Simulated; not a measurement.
# Lu2AlSi2, a composed functional: a self-consistent calculation at fixed positions

Program: an electronic-structure code (development build), plane waves with its own PAW datasets. The cell is a crystal's, with a point defect. It was generated, and needn't be a real material.

## Input

Lengths are in Å, energies in eV and positions fractional. Keys for the starting density, mixing and convergence are left out.

```yaml
crystal:
  lattice:
    - [-0.015956, 0.047886, 3.911283]
    - [4.030932, -2.699866, 1.904977]
    - [4.128602, 2.821325, -1.93854]
  atoms:
    - { symbol: Lu, position: [0.496629, 0.693045, 0.688372] }
    - { symbol: Lu, position: [0.553739, 0.253623, 0.316259] }
    - { symbol: Al, position: [0.836988, 0.692486, 0.265233] }
    - { symbol: Si, position: [0.230046, 0.289243, 0.712857] }
    - { symbol: Si, position: [0.929823, 0.043311, 0.924407] }
kpoints:
  mp_grid: { grid: [6, 4, 4], shift: [0.5, 0.5, 0.5] }
magnetization:
  spin_polarized: false
scf:
  occupations: { method: methfessel_paxton, width: 0.0264 }
  lower_state_search: "off"
hamiltonian:
  pseudopotentials: { kind: paw }
  xc: { exchange: { slater: 0.47, pbe: 0.53 }, correlation: pbe }
basis:
  ecutwfc: 420
```

## Result

- Free energy: -30916.5865 eV per cell, -6183.3173 eV per atom (its zero depends on the PAW datasets)
- Energy extrapolated to zero smearing: -30916.5864 eV per cell
- Valence electrons: 61
- k-points at the start of the run: 48
- Spin: not polarised

Electrons near each atom are the smooth valence density's integral over a sphere (radii in Å: Lu 1.40, Al 1.40, Si 1.40). The spheres may overlap, only waves up to 11 Å⁻¹ are summed, and the values aren't ionic charges.

| Atom | Electrons |
|---|---|
| Lu 1 | 23.13 |
| Lu 2 | 23.11 |
| Al 3 | 2.49 |
| Si 4 | 3.85 |
| Si 5 | 3.52 |

Long-wave Fourier components of the smooth valence density, as its integral over the cell times exp(-iG·r), in electrons:

| h k l | d, Å | Re | Im |
|---|---|---|---|
| 0 0 1 | 4.662 | -15.0 | 2.09 |
| 0 1 0 | 4.535 | -6.70 | -2.76 |
| 0 1 1 | 4.078 | -27.5 | -4.34 |
| 1 0 -1 | 3.538 | 7.32 | -0.61 |
| 1 1 0 | 3.514 | 12.6 | 0.81 |
| 1 0 0 | 3.237 | -33.1 | 5.48 |
| 1 1 -1 | 3.163 | -33.8 | -0.76 |
| 0 1 -1 | 2.783 | 31.1 | 5.48 |
| 1 1 1 | 2.548 | 22.6 | -0.23 |
| 1 0 -2 | 2.529 | 25.3 | -3.09 |
| 1 -1 -1 | 2.523 | 27.4 | -8.92 |
| 0 1 2 | 2.472 | 25.2 | 4.17 |
| 1 2 0 | 2.471 | 25.8 | 4.79 |
| 0 2 1 | 2.415 | 20.0 | 6.15 |

This state isn't known to be the ground state.
